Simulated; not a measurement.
# Yb4In2Ge4, PBE: a self-consistent calculation at fixed positions

Program: an electronic-structure code (development build), plane waves with its own PAW datasets. The cell is strained, with displaced atoms. It was generated, and needn't be a real material.

## Input

Lengths are in Å, energies in eV and positions fractional. Keys for the starting density, mixing and convergence are left out.

```yaml
crystal:
  lattice:
    - [6.88848, 0.006312, 0.091628]
    - [0.006312, 6.853699, -0.029568]
    - [0.054767, -0.017673, 4.203394]
  atoms:
    - { symbol: Yb, position: [0.174407, 0.677363, 0.522218] }
    - { symbol: Yb, position: [0.322702, 0.18878, 0.515154] }
    - { symbol: Yb, position: [0.825648, 0.346415, 0.508133] }
    - { symbol: Yb, position: [0.663168, 0.823372, 0.513695] }
    - { symbol: In, position: [0.995829, 0.008771, 0.020523] }
    - { symbol: In, position: [0.494759, 0.52973, 0.009901] }
    - { symbol: Ge, position: [0.359236, 0.888231, 0.9294] }
    - { symbol: Ge, position: [0.132417, 0.365481, 0.020411] }
    - { symbol: Ge, position: [0.646399, 0.129913, 0.969344] }
    - { symbol: Ge, position: [0.852682, 0.635934, 0.000886] }
kpoints:
  mp_grid: { grid: [3, 3, 4], shift: [0.0, 0.0, 0.5] }
magnetization:
  spin_polarized: false
scf:
  occupations: { method: fermi_dirac }
  lower_state_search: "off"
hamiltonian:
  pseudopotentials: { kind: paw }
  xc: pbe
basis:
  ecutwfc: 420
```

## Result

- Free energy: -83559.4773 eV per cell, -8355.9477 eV per atom (its zero depends on the PAW datasets)
- Energy extrapolated to zero smearing: -83559.2949 eV per cell
- Valence electrons: 178
- k-points at the start of the run: 18
- Spin: not polarised

Electrons near each atom are the smooth valence density's integral over a sphere (radii in Å: Yb 1.40, In 1.40, Ge 1.40). The spheres may overlap, only waves up to 11 Å⁻¹ are summed, and the values aren't ionic charges.

| Atom | Electrons |
|---|---|
| Yb 1 | 22.22 |
| Yb 2 | 22.23 |
| Yb 3 | 22.18 |
| Yb 4 | 22.24 |
| In 5 | 11.72 |
| In 6 | 11.71 |
| Ge 7 | 13.31 |
| Ge 8 | 13.23 |
| Ge 9 | 13.20 |
| Ge 10 | 13.27 |

Long-wave Fourier components of the smooth valence density, as its integral over the cell times exp(-iG·r), in electrons:

| h k l | d, Å | Re | Im |
|---|---|---|---|
| 1 0 0 | 6.887 | -0.55 | 0.05 |
| 0 1 0 | 6.854 | -2.35 | 1.48 |
| 1 1 0 | 4.863 | -20.1 | -4.94 |
| 1 -1 0 | 4.853 | -15.6 | 1.35 |
| 0 0 1 | 4.202 | -14.0 | 10.9 |
| 1 0 1 | 3.630 | 4.51 | -3.57 |
| 0 1 -1 | 3.596 | 7.71 | -5.81 |
| 0 1 1 | 3.569 | 0.26 | 4.13 |
| 1 0 -1 | 3.546 | -0.74 | 7.79 |
| 2 0 0 | 3.443 | -31.5 | -0.87 |
| 0 2 0 | 3.427 | -25.8 | 0.25 |
| 1 -1 1 | 3.216 | 15.7 | -6.61 |
| 1 1 1 | 3.199 | 14.5 | -0.99 |
| 1 1 -1 | 3.160 | 12.0 | 1.09 |

This state isn't known to be the ground state.
